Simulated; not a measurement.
# CaHg, r2SCAN: a self-consistent calculation at fixed positions

Program: an electronic-structure code (development build), plane waves with its own PAW datasets. The cell is a known structure type with other elements put in, then strained and with its atoms displaced. It was generated, and needn't be a real material.

## Input

Lengths are in Å, energies in eV and positions fractional. Keys for the starting density, mixing and convergence are left out.

```yaml
crystal:
  lattice:
    - [3.613986, -0.159012, -0.013544]
    - [-0.159012, 3.744831, 0.049514]
    - [-0.013544, 0.049514, 3.639003]
  atoms:
    - { symbol: Ca, position: [0.52014, 0.513444, 0.500963] }
    - { symbol: Hg, position: [0.993195, 0.017852, 0.011203] }
kpoints:
  mp_grid: { grid: [5, 5, 5], shift: [0.5, 0.0, 0.5] }
magnetization:
  spin_polarized: false
scf:
  occupations: { method: cold, width: 0.04 }
  lower_state_search: "off"
hamiltonian:
  pseudopotentials: { kind: paw }
  xc: r2scan
basis:
  ecutwfc: 500
```

## Result

- Free energy: -15650.5730 eV per cell, -7825.2865 eV per atom (its zero depends on the PAW datasets)
- Energy extrapolated to zero smearing: -15650.5730 eV per cell
- Valence electrons: 30
- k-points at the start of the run: 63
- Spin: not polarised

Electrons near each atom are the smooth valence density's integral over a sphere (radii in Å: Ca 1.40, Hg 1.40). The spheres may overlap, only waves up to 11 Å⁻¹ are summed, and the values aren't ionic charges.

| Atom | Electrons |
|---|---|
| Ca 1 | 8.47 |
| Hg 2 | 18.69 |

Long-wave Fourier components of the smooth valence density, as its integral over the cell times exp(-iG·r), in electrons:

| h k l | d, Å | Re | Im |
|---|---|---|---|
| 0 1 0 | 3.733 | 7.98 | -1.08 |
| 0 0 1 | 3.638 | 7.95 | -0.98 |
| 1 0 0 | 3.604 | 7.99 | 1.43 |
| 1 -1 0 | 2.712 | 16.3 | 1.54 |
| 0 1 1 | 2.640 | 15.8 | -2.45 |
| 0 1 -1 | 2.572 | 15.6 | -0.82 |
| 1 0 -1 | 2.568 | 15.5 | 0.64 |
| 1 0 1 | 2.553 | 15.5 | -0.93 |
| 1 1 0 | 2.488 | 14.9 | -1.69 |
| 1 -1 -1 | 2.199 | 4.48 | 2.13 |
| 1 -1 1 | 2.150 | 4.52 | 0.92 |
| 1 1 1 | 2.067 | 4.28 | -0.30 |
| 1 1 -1 | 2.041 | 4.26 | 0.77 |
| 0 2 0 | 1.867 | 9.88 | -2.07 |

This state isn't known to be the ground state.
